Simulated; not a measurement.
# Cs2FeF6Na, a composed functional: a self-consistent calculation at fixed positions

Program: an electronic-structure code (development build), plane waves with its own PAW datasets. The cell is a slab in vacuum. It was generated, and needn't be a real material.

## Input

Lengths are in Å, energies in eV and positions fractional. Keys for the starting density, mixing and convergence are left out.

```yaml
crystal:
  lattice:
    - [6.242113, 0.0, 0.0]
    - [3.208761, 5.411041, 0.0]
    - [0.0, 0.0, 20.72197764]
  atoms:
    - { symbol: Cs, position: [0.578164, 0.503525, 0.58980749] }
    - { symbol: Cs, position: [0.884063, 0.839361, 0.45993216] }
    - { symbol: Fe, position: [0.180492, 0.172347, 0.52406786] }
    - { symbol: F, position: [0.04814, 0.513017, 0.57467449] }
    - { symbol: F, position: [0.512295, 0.022411, 0.58271129] }
    - { symbol: F, position: [0.384757, 0.93149, 0.47515594] }
    - { symbol: F, position: [0.93412, 0.362238, 0.48840774] }
    - { symbol: F, position: [0.356857, 0.325024, 0.46996957] }
    - { symbol: F, position: [0.055574, 0.044226, 0.57442503] }
    - { symbol: Na, position: [0.535072, 0.508083, 0.41019251] }
kpoints:
  mp_grid: { grid: [4, 4, 1], shift: [0.5, 0.5, 0.0] }
magnetization:
  spin_polarized: false
scf:
  occupations: { method: fermi_dirac }
  lower_state_search: "off"
hamiltonian:
  pseudopotentials: { kind: paw }
  xc: { exchange: { rpbe: 0.34, pbe: 0.66 }, correlation: pbe }
efield:
  axis: 3
  dipole_correction: true
  amplitude: -0.193
basis:
  ecutwfc: 420
```

## Result

- Free energy: -22174.6988 eV per cell, -2217.4699 eV per atom (its zero depends on the PAW datasets)
- Energy extrapolated to zero smearing: -22174.5469 eV per cell
- Valence electrons: 85
- k-points at the start of the run: 8
- Spin: not polarised

Electrons near each atom are the smooth valence density's integral over a sphere (radii in Å: Cs 1.40, Fe 1.40, F 0.96, Na 1.40). The spheres may overlap, only waves up to 11 Å⁻¹ are summed, and the values aren't ionic charges.

| Atom | Electrons |
|---|---|
| Cs 1 | 6.70 |
| Cs 2 | 6.69 |
| Fe 3 | 18.02 |
| F 4 | 6.64 |
| F 5 | 6.63 |
| F 6 | 6.76 |
| F 7 | 6.91 |
| F 8 | 6.68 |
| F 9 | 6.73 |
| Na 10 | 8.14 |

Long-wave Fourier components of the smooth valence density, as the integral over the cell of the density times exp(-iG·r), in electrons:

| h k l | d, Å | Re | Im |
|---|---|---|---|
| 0 0 1 | 20.722 | -78.3 | 7.24 |
| 0 0 2 | 10.361 | 60.5 | -12.0 |
| 0 0 3 | 6.907 | -37.2 | 12.7 |
| 1 1 0 | 5.445 | -11.4 | -16.2 |
| 0 1 0 | 5.411 | 0.98 | -17.0 |
| 1 0 0 | 5.369 | 0.28 | -14.7 |
| 1 1 1 | 5.266 | 15.3 | 10.8 |
| 1 1 -1 | 5.266 | 8.87 | 20.3 |
| 0 1 1 | 5.236 | 1.11 | 20.9 |
| 0 1 -1 | 5.236 | -5.26 | 12.5 |
| 1 0 1 | 5.197 | 0.75 | 19.3 |
| 1 0 -1 | 5.197 | -4.11 | 10.4 |
| 0 0 4 | 5.181 | 15.0 | -9.39 |
| 1 1 2 | 4.820 | -19.7 | -5.49 |

This state isn't known to be the ground state. Spin polarisation was switched off, and a magnetic state may lie much lower.
